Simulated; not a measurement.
# KLaP2, HSE06: a self-consistent calculation at fixed positions

Program: an electronic-structure code (development build), plane waves with its own PAW datasets. The cell is a known structure type with other elements put in, at an estimated volume. It was generated, and needn't be a real material.

## Input

Lengths are in Å, energies in eV and positions fractional. Keys for the starting density, mixing and convergence are left out.

```yaml
crystal:
  lattice:
    - [4.024112, 0.0, 0.0]
    - [-2.012056, 3.48499, 0.0]
    - [-2.012056, 1.161663, 6.782988]
  atoms:
    - { symbol: K, position: [0.0, 0.0, 0.0] }
    - { symbol: La, position: [0.5, 0.5, 0.5] }
    - { symbol: P, position: [0.24, 0.76, 0.72] }
    - { symbol: P, position: [0.76, 0.24, 0.28] }
kpoints:
  mp_grid: { grid: [3, 3, 2], shift: [0, 0, 0] }
magnetization:
  spin_polarized: false
scf:
  occupations: { method: fermi_dirac }
hamiltonian:
  pseudopotentials: { kind: paw }
  xc: hse06
basis:
  ecutwfc: 420
```

## Result

The hybrid ran on the mesh above. Its free energy and density were then corrected to a 5×5×3 mesh, by adding the change that a PBE run showed between the two meshes.

- Free energy: -9306.1788 eV per cell, -2326.5447 eV per atom (its zero depends on the PAW datasets)
- Valence electrons: 30
- k-points at the start of the run: 8
- Spin: not polarised

Electrons near each atom are the smooth valence density's integral over a sphere (radii in Å: K 1.40, La 1.40, P 1.39). The spheres may overlap, only waves up to 11 Å⁻¹ are summed, and the values aren't ionic charges.

| Atom | Electrons |
|---|---|
| K 1 | 7.98 |
| La 2 | 8.42 |
| P 3 | 4.49 |
| P 4 | 4.49 |

Long-wave Fourier components of the smooth valence density, as its integral over the cell times exp(-iG·r), in electrons:

| h k l | d, Å | Re | Im |
|---|---|---|---|
| 0 0 1 | 6.783 | -2.55 | 0.00 |
| 1 0 0 | 3.435 | 1.07 | 0.00 |
| 0 1 0 | 3.435 | 1.07 | 0.00 |
| 1 -1 -1 | 3.435 | 1.07 | 0.00 |
| 0 0 2 | 3.392 | 6.24 | 0.00 |
| 0 1 1 | 3.297 | 5.82 | 0.00 |
| 1 0 -1 | 3.297 | 5.82 | 0.00 |
| 1 -1 0 | 3.297 | 5.81 | 0.00 |
| 0 1 -1 | 2.875 | 11.7 | 0.00 |
| 1 0 1 | 2.875 | 11.7 | 0.00 |
| 1 -1 -2 | 2.875 | 11.7 | 0.00 |
| 0 1 2 | 2.647 | 2.16 | 0.00 |
| 1 0 -2 | 2.647 | 2.16 | 0.00 |
| 1 -1 1 | 2.647 | 2.16 | 0.00 |

This state isn't known to be the ground state.
